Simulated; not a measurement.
# Pd3Tl3Pr3, a composed functional: a self-consistent calculation at fixed positions

Program: an electronic-structure code (development build), plane waves with its own PAW datasets. The cell is a known structure type with other elements put in, at an estimated volume. It was generated, and needn't be a real material.

## Input

Lengths are in Å, energies in eV and positions fractional. Keys for the starting density, mixing and convergence are left out.

```yaml
crystal:
  lattice:
    - [7.751719, 0.0, 0.0]
    - [-3.87586, 6.71319, 0.0]
    - [0.0, 0.0, 3.745325]
  atoms:
    - { symbol: Pd, position: [0.0, 0.0, 0.5] }
    - { symbol: Pd, position: [0.3333, 0.6667, 0.0] }
    - { symbol: Pd, position: [0.6667, 0.3333, 0.0] }
    - { symbol: Tl, position: [0.245, 0.0, 0.0] }
    - { symbol: Tl, position: [0.755, 0.755, 0.0] }
    - { symbol: Tl, position: [0.0, 0.245, 0.0] }
    - { symbol: Pr, position: [0.585, 0.0, 0.5] }
    - { symbol: Pr, position: [0.415, 0.415, 0.5] }
    - { symbol: Pr, position: [0.0, 0.585, 0.5] }
kpoints:
  mp_grid: { grid: [3, 3, 5], shift: [0.0, 0.0, 0.5] }
magnetization:
  spin_polarized: false
scf:
  occupations: { method: fermi_dirac }
  lower_state_search: standard
hamiltonian:
  pseudopotentials: { kind: paw }
  xc: { exchange: r2scan, correlation: pbe }
basis:
  ecutwfc: 500
```

## Result

- Free energy: -76170.9422 eV per cell, -8463.4380 eV per atom (its zero depends on the PAW datasets)
- Energy extrapolated to zero smearing: -76170.4754 eV per cell
- Valence electrons: 132
- k-points at the start of the run: 23 (the crystal's symmetry wasn't imposed)
- Spin: not polarised

Electrons near each atom are the smooth valence density's integral over a sphere (radii in Å: Pd 1.40, Tl 1.40, Pr 1.40). The spheres may overlap, only waves up to 11 Å⁻¹ are summed, and the values aren't ionic charges.

| Atom | Electrons |
|---|---|
| Pd 1 | 17.62 |
| Pd 2 | 17.42 |
| Pd 3 | 17.42 |
| Tl 4 | 11.53 |
| Tl 5 | 11.53 |
| Tl 6 | 11.53 |
| Pr 7 | 10.46 |
| Pr 8 | 10.46 |
| Pr 9 | 10.46 |

Long-wave Fourier components of the smooth valence density, as its integral over the cell times exp(-iG·r), in electrons:

| h k l | d, Å | Re | Im |
|---|---|---|---|
| 0 1 0 | 6.713 | 4.27 | 0.00 |
| 1 -1 0 | 6.713 | 4.26 | 0.00 |
| 1 0 0 | 6.713 | 4.27 | 0.00 |
| 1 -2 0 | 3.876 | 23.8 | -2.67 |
| 1 1 0 | 3.876 | 23.8 | -2.67 |
| 2 -1 0 | 3.876 | 23.8 | 2.67 |
| 0 0 1 | 3.745 | 17.3 | 0.00 |
| 0 2 0 | 3.357 | 4.88 | 0.00 |
| 2 -2 0 | 3.357 | 4.91 | 0.00 |
| 2 0 0 | 3.357 | 4.88 | 0.00 |
| 0 1 1 | 3.271 | -12.5 | 0.00 |
| 0 1 -1 | 3.271 | -12.5 | 0.00 |
| 1 -1 1 | 3.271 | -12.5 | 0.00 |
| 1 -1 -1 | 3.271 | -12.5 | 0.00 |

This state isn't known to be the ground state.
